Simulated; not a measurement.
# CaO, PBE: a self-consistent calculation at fixed positions

Program: an electronic-structure code (development build), plane waves with its own PAW datasets. The system is an isolated atom, molecule or cluster in a periodic box.

## Input

Lengths are in Å, energies in eV and positions fractional. Keys for the starting density, mixing and convergence are left out.

```yaml
crystal:
  lattice:
    - [11.691426, 0.0, 0.0]
    - [0.0, 9.772534, 0.0]
    - [0.0, 0.0, 12.356149]
  atoms:
    - { symbol: Ca, position: [0.81793, 0.371186, 0.853104] }
    - { symbol: O, position: [0.800068, 0.245206, 0.090554] }
kpoints:
  mp_grid: { grid: [1, 1, 1], shift: [0.0, 0.0, 0.0] }
magnetization:
  spin_polarized: false
scf:
  occupations: { method: fermi_dirac }
  lower_state_search: "off"
hamiltonian:
  pseudopotentials: { kind: paw }
  xc: pbe
basis:
  ecutwfc: 420
```

## Result

- Free energy: -2378.1098 eV per cell, -1189.0549 eV per atom (its zero depends on the PAW datasets)
- Energy extrapolated to zero smearing: -2377.9487 eV per cell
- Valence electrons: 16
- k-points at the start of the run: 1
- Spin: not polarised

Electrons near each atom are the smooth valence density's integral over a sphere (radii in Å: Ca 1.40, O 0.95). The spheres may overlap, only waves up to 11 Å⁻¹ are summed, and the values aren't ionic charges.

| Atom | Electrons |
|---|---|
| Ca 1 | 8.17 |
| O 2 | 5.21 |

Long-wave Fourier components of the smooth valence density, as its integral over the cell times exp(-iG·r), in electrons:

| h k l | d, Å | Re | Im |
|---|---|---|---|
| 0 0 1 | 12.356 | 10.8 | 3.70 |
| 1 0 0 | 11.691 | 5.68 | 14.2 |
| 0 1 0 | 9.773 | -5.85 | -12.6 |
| 1 0 1 | 8.492 | 0.72 | 11.5 |
| 1 0 -1 | 8.492 | 6.79 | 7.89 |
| 0 1 1 | 7.665 | -1.78 | -13.6 |
| 0 1 -1 | 7.665 | -4.83 | -4.13 |
| 1 1 0 | 7.498 | 9.00 | -9.49 |
| 1 -1 0 | 7.498 | -13.7 | -0.68 |
| 1 1 1 | 6.410 | 11.7 | -6.60 |
| 1 1 -1 | 6.410 | 1.61 | -5.20 |
| 1 -1 1 | 6.410 | -6.13 | -2.91 |
| 1 -1 -1 | 6.410 | -12.5 | 3.17 |
| 0 0 2 | 6.178 | 0.34 | 2.21 |

This state isn't known to be the ground state.
